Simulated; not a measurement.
# SrVO3, a composed functional: a self-consistent calculation at fixed positions

Program: an electronic-structure code (development build), plane waves with its own PAW datasets. The cell is strained, with displaced atoms. It was generated, and needn't be a real material.

## Input

Lengths are in Å, energies in eV and positions fractional. Keys for the starting density, mixing and convergence are left out.

```yaml
crystal:
  lattice:
    - [3.727398, -0.0749, 0.075048]
    - [-0.0749, 3.739918, 0.009517]
    - [0.075048, 0.009517, 3.713165]
  atoms:
    - { symbol: Sr, position: [0.494, 0.489532, 0.538811] }
    - { symbol: V, position: [0.007766, 0.020602, 0.009029], spin: 2.0 }
    - { symbol: O, position: [0.49093, 0.045301, 0.030444] }
    - { symbol: O, position: [0.967279, 0.473299, 0.016701] }
    - { symbol: O, position: [0.987782, 0.961403, 0.522417] }
kpoints:
  mp_grid: { grid: [5, 5, 5], shift: [0, 0, 0] }
magnetization:
  spin_polarized: true
scf:
  occupations: { method: gaussian, width: 0.0219 }
hamiltonian:
  pseudopotentials: { kind: paw }
  xc: { preset: r2scan0, exx: 0.309 }
basis:
  ecutwfc: 500
```

## Result

- Free energy: -8180.4882 eV per cell, -1636.0976 eV per atom (its zero depends on the PAW datasets)
- Energy extrapolated to zero smearing: -8180.4882 eV per cell
- Valence electrons: 41
- k-points at the start of the run: 63
- Spin: collinear
- Total spin moment of the cell: about 1.0 μB

Electrons near each atom are the smooth valence density's integral over a sphere (radii in Å: Sr 1.40, V 1.40, O 0.95). The spheres may overlap, only waves up to 11 Å⁻¹ are summed, and the values aren't ionic charges. The spin moments are the program's own, from other spheres that don't overlap.

| Atom | Electrons | Spin moment, μB |
|---|---|---|
| Sr 1 | 8.18 | 0.00 |
| V 2 | 14.26 | 0.71 |
| O 3 | 5.91 | 0.03 |
| O 4 | 5.92 | -0.01 |
| O 5 | 5.90 | 0.01 |

Long-wave Fourier components of the smooth valence density, as its integral over the cell times exp(-iG·r), in electrons:

| h k l | d, Å | Re | Im |
|---|---|---|---|
| 0 1 0 | 3.738 | 8.24 | -2.68 |
| 1 0 0 | 3.723 | 8.36 | 0.45 |
| 0 0 1 | 3.711 | 8.59 | 0.11 |
| 1 -1 0 | 2.692 | 7.49 | -1.78 |
| 1 0 1 | 2.683 | 7.16 | -0.36 |
| 0 1 1 | 2.642 | 6.58 | -4.71 |
| 0 1 -1 | 2.625 | 7.25 | -2.46 |
| 1 1 0 | 2.586 | 6.94 | -0.21 |
| 1 0 -1 | 2.577 | 6.74 | 0.43 |
| 1 -1 1 | 2.205 | -6.82 | 1.72 |
| 1 1 1 | 2.155 | -6.51 | -1.19 |
| 1 -1 -1 | 2.154 | -6.30 | -1.87 |
| 1 1 -1 | 2.090 | -5.71 | -4.47 |
| 0 2 0 | 1.869 | 14.4 | -0.34 |

This state isn't known to be the ground state. A hybrid can settle in a wrong state on a partly filled d or f shell, so these values are doubtful.
